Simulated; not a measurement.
# Ca2H2I2, PBE: a self-consistent calculation at fixed positions

Program: an electronic-structure code (development build), plane waves with its own PAW datasets. The cell matches entry 9009167 of the Crystallography Open Database, at 1.031 times its volume per atom.

## Input

Lengths are in Å, energies in eV and positions fractional. Keys for the starting density, mixing and convergence are left out.

```yaml
crystal:
  lattice:
    - [4.112176, 0.0, 0.0]
    - [0.0, 4.112176, 0.0]
    - [0.0, 0.0, 9.031433]
  atoms:
    - { symbol: Ca, position: [0.0, 0.5, 0.16] }
    - { symbol: Ca, position: [0.5, 0.0, 0.84] }
    - { symbol: H, position: [0.0, 0.0, 0.0] }
    - { symbol: H, position: [0.5, 0.5, 0.0] }
    - { symbol: I, position: [0.0, 0.5, 0.675] }
    - { symbol: I, position: [0.5, 0.0, 0.325] }
kpoints:
  mp_grid: { grid: [5, 5, 2], shift: [0.5, 0.5, 0.5] }
magnetization:
  spin_polarized: false
scf:
  occupations: { method: fermi_dirac }
  lower_state_search: "off"
hamiltonian:
  pseudopotentials: { kind: paw }
  xc: pbe
basis:
  ecutwfc: 420
```

## Result

- Free energy: -18697.7391 eV per cell, -3116.2898 eV per atom (its zero depends on the PAW datasets)
- Energy extrapolated to zero smearing: -18697.7391 eV per cell
- Valence electrons: 56
- k-points at the start of the run: 6
- Spin: not polarised

Electrons near each atom are the smooth valence density's integral over a sphere (radii in Å: Ca 1.40, H 0.66, I 1.40). The spheres may overlap, only waves up to 11 Å⁻¹ are summed, and the values aren't ionic charges.

| Atom | Electrons |
|---|---|
| Ca 1 | 8.32 |
| Ca 2 | 8.32 |
| H 3 | 0.62 |
| H 4 | 0.62 |
| I 5 | 15.14 |
| I 6 | 15.14 |

Long-wave Fourier components of the smooth valence density, as its integral over the cell times exp(-iG·r), in electrons:

| h k l | d, Å | Re | Im |
|---|---|---|---|
| 0 0 1 | 9.031 | -2.68 | 0.00 |
| 0 0 2 | 4.516 | -19.8 | 0.00 |
| 0 1 1 | 3.743 | 0.00 | -10.4 |
| 0 1 -1 | 3.743 | 0.00 | 10.4 |
| 1 0 1 | 3.743 | 0.00 | 10.4 |
| 1 0 -1 | 3.743 | 0.00 | -10.4 |
| 0 1 2 | 3.040 | 0.00 | 26.8 |
| 0 1 -2 | 3.040 | 0.00 | -26.8 |
| 1 0 2 | 3.040 | 0.00 | -26.8 |
| 1 0 -2 | 3.040 | 0.00 | 26.8 |
| 0 0 3 | 3.010 | 10.4 | 0.00 |
| 1 1 0 | 2.908 | -28.9 | 0.00 |
| 1 -1 0 | 2.908 | -28.9 | 0.00 |
| 1 1 1 | 2.768 | 4.38 | 0.00 |

This state isn't known to be the ground state.
